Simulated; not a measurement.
# Eu2Ir4, a composed functional: a self-consistent calculation at fixed positions

Program: an electronic-structure code (development build), plane waves with its own PAW datasets. The cell is a known structure type with other elements put in, then strained and with its atoms displaced. It was generated, and needn't be a real material.

## Input

Lengths are in Å, energies in eV and positions fractional. Keys for the starting density, mixing and convergence are left out.

```yaml
crystal:
  lattice:
    - [0.00057, 3.912026, 3.910797]
    - [3.910111, 0.001275, 3.910091]
    - [3.912096, 3.913306, -0.00071]
  atoms:
    - { symbol: Eu, position: [0.000294, 0.996877, 0.006419] }
    - { symbol: Eu, position: [0.249049, 0.244293, 0.258148] }
    - { symbol: Ir, position: [0.603446, 0.631735, 0.63264] }
    - { symbol: Ir, position: [0.119076, 0.634981, 0.621759] }
    - { symbol: Ir, position: [0.623624, 0.632255, 0.126646] }
    - { symbol: Ir, position: [0.625404, 0.112739, 0.645183] }
kpoints:
  mp_grid: { grid: [4, 4, 4], shift: [0.0, 0.0, 0.0] }
magnetization:
  spin_polarized: false
scf:
  occupations: { method: fermi_dirac }
  lower_state_search: standard
hamiltonian:
  pseudopotentials: { kind: paw }
  xc: { exchange: r2scan, correlation: pbe }
basis:
  ecutwfc: 500
```

## Result

- Free energy: -65334.1180 eV per cell, -10889.0197 eV per atom (its zero depends on the PAW datasets)
- Energy extrapolated to zero smearing: -65334.0082 eV per cell
- Valence electrons: 102
- k-points at the start of the run: 36
- Spin: not polarised

Electrons near each atom are the smooth valence density's integral over a sphere (radii in Å: Eu 1.40, Ir 1.40). The spheres may overlap, only waves up to 11 Å⁻¹ are summed, and the values aren't ionic charges.

| Atom | Electrons |
|---|---|
| Eu 1 | 14.69 |
| Eu 2 | 14.69 |
| Ir 3 | 15.95 |
| Ir 4 | 15.95 |
| Ir 5 | 15.95 |
| Ir 6 | 15.95 |

Long-wave Fourier components of the smooth valence density, as its integral over the cell times exp(-iG·r), in electrons:

| h k l | d, Å | Re | Im |
|---|---|---|---|
| 0 0 1 | 4.518 | -5.35 | 6.90 |
| 1 1 1 | 4.517 | -7.41 | -5.00 |
| 1 0 0 | 4.516 | -6.96 | 5.03 |
| 0 1 0 | 4.515 | -3.52 | 8.54 |
| 1 0 1 | 3.912 | -1.20 | 0.17 |
| 0 1 1 | 3.911 | -0.33 | -0.04 |
| 1 1 0 | 3.911 | 0.10 | -0.27 |
| 1 1 2 | 2.767 | 17.3 | -2.02 |
| 1 0 -1 | 2.766 | 17.2 | 3.33 |
| 0 1 -1 | 2.766 | 17.6 | -0.96 |
| 2 1 1 | 2.766 | 17.6 | -3.07 |
| 1 -1 0 | 2.765 | 17.4 | 1.47 |
| 1 2 1 | 2.765 | 17.4 | -1.51 |
| 1 0 2 | 2.359 | 20.1 | 15.6 |

This state isn't known to be the ground state.
